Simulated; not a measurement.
# O8S2Hg4, r2SCAN: a self-consistent calculation at fixed positions

Program: an electronic-structure code (development build), plane waves with its own PAW datasets. The cell matches entry 1527303 of the Crystallography Open Database, at 0.988 times its volume per atom.

## Input

Lengths are in Å, energies in eV and positions fractional. Keys for the starting density, mixing and convergence are left out.

```yaml
crystal:
  lattice:
    - [6.25381977, 0.0, 0.0]
    - [0.0, 4.40870295, 0.0]
    - [-0.25590055, 0.0, 8.32792068]
  atoms:
    - { symbol: O, position: [0.693, 0.394, 0.262] }
    - { symbol: O, position: [0.307, 0.394, 0.238] }
    - { symbol: O, position: [0.307, 0.606, 0.738] }
    - { symbol: O, position: [0.693, 0.606, 0.762] }
    - { symbol: S, position: [0.5, 0.566, 0.75] }
    - { symbol: S, position: [0.5, 0.434, 0.25] }
    - { symbol: O, position: [0.497, 0.767, 0.104] }
    - { symbol: O, position: [0.503, 0.767, 0.396] }
    - { symbol: O, position: [0.503, 0.233, 0.896] }
    - { symbol: O, position: [0.497, 0.233, 0.604] }
    - { symbol: Hg, position: [0.1929, 0.0524, 0.9797] }
    - { symbol: Hg, position: [0.8071, 0.0524, 0.5203] }
    - { symbol: Hg, position: [0.8071, 0.9476, 0.0203] }
    - { symbol: Hg, position: [0.1929, 0.9476, 0.4797] }
kpoints:
  mp_grid: { grid: [3, 4, 2], shift: [0.5, 0.0, 0.5] }
magnetization:
  spin_polarized: false
scf:
  occupations: { method: fermi_dirac }
  lower_state_search: "off"
hamiltonian:
  pseudopotentials: { kind: paw }
  xc: r2scan
basis:
  ecutwfc: 500
```

## Result

- Free energy: -61645.4689 eV per cell, -4403.2478 eV per atom (its zero depends on the PAW datasets)
- Energy extrapolated to zero smearing: -61645.4679 eV per cell
- Valence electrons: 140
- k-points at the start of the run: 9
- Spin: not polarised

Electrons near each atom are the smooth valence density's integral over a sphere (radii in Å: O 0.95, S 1.32, Hg 1.40). The spheres may overlap, only waves up to 11 Å⁻¹ are summed, and the values aren't ionic charges.

| Atom | Electrons |
|---|---|
| O 1 | 6.31 |
| O 2 | 6.31 |
| O 3 | 6.31 |
| O 4 | 6.31 |
| S 5 | 10.77 |
| S 6 | 10.77 |
| O 7 | 5.61 |
| O 8 | 5.61 |
| O 9 | 5.61 |
| O 10 | 5.61 |
| Hg 11 | 18.59 |
| Hg 12 | 18.59 |
| Hg 13 | 18.59 |
| Hg 14 | 18.59 |

Long-wave Fourier components of the smooth valence density, as its integral over the cell times exp(-iG·r), in electrons:

| h k l | d, Å | Re | Im |
|---|---|---|---|
| 1 0 0 | 6.251 | -14.9 | 0.00 |
| 0 1 0 | 4.409 | 39.0 | 0.00 |
| 0 0 2 | 4.164 | 37.9 | 0.00 |
| 1 1 0 | 3.603 | 28.0 | 0.00 |
| 1 -1 0 | 3.603 | 28.0 | 0.00 |
| 1 0 -2 | 3.516 | 16.5 | 0.00 |
| 1 0 2 | 3.417 | 36.0 | 0.00 |
| 1 1 -1 | 3.328 | -12.0 | 0.00 |
| 1 -1 -1 | 3.328 | 12.0 | 0.00 |
| 1 1 1 | 3.285 | -21.2 | 0.00 |
| 1 -1 1 | 3.285 | 21.2 | 0.00 |
| 2 0 0 | 3.125 | -28.8 | 0.00 |
| 0 1 2 | 3.027 | 64.7 | 0.00 |
| 0 1 -2 | 3.027 | 64.7 | 0.00 |

This state isn't known to be the ground state.
